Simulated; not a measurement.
# Cu2O6C2H4, r2SCAN: a self-consistent calculation at fixed positions

Program: an electronic-structure code (development build), plane waves with its own PAW datasets. The cell is a slab in vacuum. It was generated, and needn't be a real material.

## Input

Lengths are in Å, energies in eV and positions fractional. Keys for the starting density, mixing and convergence are left out.

```yaml
crystal:
  lattice:
    - [6.062274, 0.0, 0.0]
    - [0.007837, -3.242273, 0.0]
    - [0.0, 0.0, 20.16831]
  atoms:
    - { symbol: Cu, position: [0.4822, 0.325892, 0.144327], spin: 1.0 }
    - { symbol: Cu, position: [0.983327, 0.324223, 0.145542], spin: 1.0 }
    - { symbol: O, position: [0.739791, 0.958226, 0.12576] }
    - { symbol: O, position: [0.23579, 0.683197, 0.165546] }
    - { symbol: O, position: [0.43312, 0.359922, 0.051462] }
    - { symbol: O, position: [0.91684, 0.288434, 0.238726] }
    - { symbol: O, position: [0.539128, 0.278088, 0.238846] }
    - { symbol: O, position: [0.054237, 0.357823, 0.052809] }
    - { symbol: C, position: [0.25014, 0.382518, 0.027858] }
    - { symbol: C, position: [0.731243, 0.257385, 0.266064] }
    - { symbol: H, position: [0.228897, 0.008385, 0.319059] }
    - { symbol: H, position: [0.729163, 0.21984, 0.318081] }
    - { symbol: H, position: [0.746739, 0.946934, 0.081829] }
    - { symbol: H, position: [0.22857, 0.708509, 0.208775] }
kpoints:
  mp_grid: { grid: [3, 6, 1], shift: [0.5, 0.5, 0.0] }
magnetization:
  spin_polarized: true
scf:
  occupations: { method: gaussian, width: 0.0906 }
hamiltonian:
  pseudopotentials: { kind: paw }
  xc: r2scan
basis:
  ecutwfc: 500
```

## Result

- Free energy: -17233.2805 eV per cell, -1230.9486 eV per atom (its zero depends on the PAW datasets)
- Energy extrapolated to zero smearing: -17233.2805 eV per cell
- Valence electrons: 86
- k-points at the start of the run: 9
- Spin: collinear
- Total spin moment of the cell: about 2.0 μB

Electrons near each atom are the smooth valence density's integral over a sphere (radii in Å: Cu 1.40, O 0.95, C 1.06, H 0.66). The spheres may overlap, only waves up to 11 Å⁻¹ are summed, and the values aren't ionic charges. The spin moments are the program's own, from other spheres that don't overlap.

| Atom | Electrons | Spin moment, μB |
|---|---|---|
| Cu 1 | 19.03 | 0.60 |
| Cu 2 | 19.06 | 0.61 |
| O 3 | 5.95 | 0.05 |
| O 4 | 5.97 | 0.05 |
| O 5 | 6.04 | -0.02 |
| O 6 | 5.99 | 0.06 |
| O 7 | 5.94 | 0.07 |
| O 8 | 5.90 | -0.02 |
| C 9 | 5.27 | -0.14 |
| C 10 | 5.49 | 0.00 |
| H 11 | 0.46 | 0.76 |
| H 12 | 0.93 | 0.01 |
| H 13 | 1.30 | 0.00 |
| H 14 | 1.33 | 0.00 |

Long-wave Fourier components of the smooth valence density, as its integral over the cell times exp(-iG·r), in electrons:

| h k l | d, Å | Re | Im |
|---|---|---|---|
| 0 0 1 | 20.168 | 46.2 | -62.7 |
| 0 0 2 | 10.084 | -16.1 | -55.8 |
| 0 0 3 | 6.723 | -33.3 | -14.6 |
| 1 0 0 | 6.062 | -0.52 | -0.15 |
| 1 0 1 | 5.806 | 4.21 | -5.07 |
| 1 0 -1 | 5.806 | -4.03 | -6.07 |
| 1 0 2 | 5.196 | -2.18 | -9.71 |
| 1 0 -2 | 5.196 | 3.10 | -9.24 |
| 0 0 4 | 5.042 | -19.8 | 8.81 |
| 1 0 3 | 4.502 | -6.99 | -3.00 |
| 1 0 -3 | 4.502 | 6.11 | -2.11 |
| 0 0 5 | 4.034 | -4.19 | 16.2 |
| 1 0 4 | 3.877 | -0.41 | 0.81 |
| 1 0 -4 | 3.877 | -0.68 | -0.55 |

This state isn't known to be the ground state.
